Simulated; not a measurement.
# Tl8Ho2, PBE: a self-consistent calculation at fixed positions

Program: an electronic-structure code (development build), plane waves with its own PAW datasets. The cell is a known structure type with other elements put in, then strained and with its atoms displaced. It was generated, and needn't be a real material.

## Input

Lengths are in Å, energies in eV and positions fractional. Keys for the starting density, mixing and convergence are left out.

```yaml
crystal:
  lattice:
    - [-0.029011, 5.301478, -0.151355]
    - [5.929974, -2.684375, 0.111385]
    - [-1.643759, 2.923663, -9.348837]
  atoms:
    - { symbol: Tl, position: [0.421086, 0.25722, 0.436355] }
    - { symbol: Tl, position: [0.59065, 0.732373, 0.550358] }
    - { symbol: Tl, position: [0.117234, 0.328011, 0.96927] }
    - { symbol: Tl, position: [0.794579, 0.673786, 0.049434] }
    - { symbol: Tl, position: [0.136489, 0.891822, 0.687113] }
    - { symbol: Tl, position: [0.892184, 0.116282, 0.339215] }
    - { symbol: Tl, position: [0.480836, 0.17437, 0.141403] }
    - { symbol: Tl, position: [0.47507, 0.789004, 0.867029] }
    - { symbol: Ho, position: [0.254986, 0.705454, 0.266151] }
    - { symbol: Ho, position: [0.802106, 0.36172, 0.723295] }
kpoints:
  mp_grid: { grid: [4, 3, 2], shift: [0.0, 0.5, 0.0] }
magnetization:
  spin_polarized: false
scf:
  occupations: { method: fermi_dirac }
  lower_state_search: "off"
hamiltonian:
  pseudopotentials: { kind: paw }
  xc: pbe
basis:
  ecutwfc: 420
```

## Result

- Free energy: -114186.8960 eV per cell, -11418.6896 eV per atom (its zero depends on the PAW datasets)
- Energy extrapolated to zero smearing: -114186.1450 eV per cell
- Valence electrons: 146
- k-points at the start of the run: 14
- Spin: not polarised

Electrons near each atom are the smooth valence density's integral over a sphere (radii in Å: Tl 1.40, Ho 1.40). The spheres may overlap, only waves up to 11 Å⁻¹ are summed, and the values aren't ionic charges.

| Atom | Electrons |
|---|---|
| Tl 1 | 11.45 |
| Tl 2 | 11.38 |
| Tl 3 | 11.31 |
| Tl 4 | 11.34 |
| Tl 5 | 11.33 |
| Tl 6 | 11.36 |
| Tl 7 | 11.37 |
| Tl 8 | 11.32 |
| Ho 9 | 18.90 |
| Ho 10 | 18.86 |

Long-wave Fourier components of the smooth valence density, as its integral over the cell times exp(-iG·r), in electrons:

| h k l | d, Å | Re | Im |
|---|---|---|---|
| 0 0 1 | 9.252 | 0.11 | -1.99 |
| 0 1 0 | 5.820 | -4.48 | 4.08 |
| 0 1 -1 | 5.379 | -9.03 | 9.20 |
| 1 -1 1 | 4.816 | 2.40 | 0.32 |
| 1 0 0 | 4.688 | -7.36 | -1.41 |
| 1 0 1 | 4.637 | -14.3 | 5.74 |
| 0 0 2 | 4.626 | -15.0 | -0.96 |
| 0 1 1 | 4.572 | -5.79 | -4.59 |
| 1 -1 0 | 4.529 | -16.4 | 0.67 |
| 1 -1 2 | 4.054 | 13.3 | 6.88 |
| 0 1 -2 | 3.985 | -8.11 | -6.88 |
| 1 0 -1 | 3.838 | 23.4 | -7.80 |
| 1 0 2 | 3.757 | -0.31 | 6.17 |
| 1 -1 -1 | 3.586 | -7.14 | 4.45 |

This state isn't known to be the ground state.
